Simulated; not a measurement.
# Pt3Ho, PBE: a self-consistent calculation at fixed positions

Program: an electronic-structure code (development build), plane waves with its own PAW datasets. The cell is a known structure type with other elements put in, at an estimated volume. It was generated, and needn't be a real material.

## Input

Lengths are in Å, energies in eV and positions fractional. Keys for the starting density, mixing and convergence are left out.

```yaml
crystal:
  lattice:
    - [4.009898, 0.0, 0.0]
    - [0.0, 4.009898, 0.0]
    - [0.0, 0.0, 4.009898]
  atoms:
    - { symbol: Pt, position: [0.0, 0.5, 0.5] }
    - { symbol: Pt, position: [0.5, 0.0, 0.5] }
    - { symbol: Pt, position: [0.5, 0.5, 0.0] }
    - { symbol: Ho, position: [0.0, 0.0, 0.0] }
kpoints:
  mp_grid: { grid: [5, 5, 5], shift: [0.5, 0.5, 0.5] }
magnetization:
  spin_polarized: false
scf:
  occupations: { method: fermi_dirac }
  lower_state_search: "off"
hamiltonian:
  pseudopotentials: { kind: paw }
  xc: pbe
basis:
  ecutwfc: 420
```

## Result

- Free energy: -48888.9353 eV per cell, -12222.2338 eV per atom (its zero depends on the PAW datasets)
- Energy extrapolated to zero smearing: -48888.5415 eV per cell
- Valence electrons: 75
- k-points at the start of the run: 10
- Spin: not polarised

Electrons near each atom are the smooth valence density's integral over a sphere (radii in Å: Pt 1.40, Ho 1.40). The spheres may overlap, only waves up to 11 Å⁻¹ are summed, and the values aren't ionic charges.

| Atom | Electrons |
|---|---|
| Pt 1 | 17.11 |
| Pt 2 | 17.11 |
| Pt 3 | 17.11 |
| Ho 4 | 19.34 |

Long-wave Fourier components of the smooth valence density, as its integral over the cell times exp(-iG·r), in electrons:

| h k l | d, Å | Re | Im |
|---|---|---|---|
| 0 0 1 | 4.010 | 2.64 | 0.00 |
| 0 1 0 | 4.010 | 2.64 | 0.00 |
| 1 0 0 | 4.010 | 2.64 | 0.00 |
| 0 1 1 | 2.835 | 2.74 | 0.00 |
| 0 1 -1 | 2.835 | 2.74 | 0.00 |
| 1 0 1 | 2.835 | 2.74 | 0.00 |
| 1 0 -1 | 2.835 | 2.74 | 0.00 |
| 1 1 0 | 2.835 | 2.74 | 0.00 |
| 1 -1 0 | 2.835 | 2.74 | 0.00 |
| 1 1 1 | 2.315 | 35.0 | 0.00 |
| 1 1 -1 | 2.315 | 35.0 | 0.00 |
| 1 -1 1 | 2.315 | 35.0 | 0.00 |
| 1 -1 -1 | 2.315 | 35.0 | 0.00 |
| 0 0 2 | 2.005 | 28.5 | 0.00 |

This state isn't known to be the ground state.
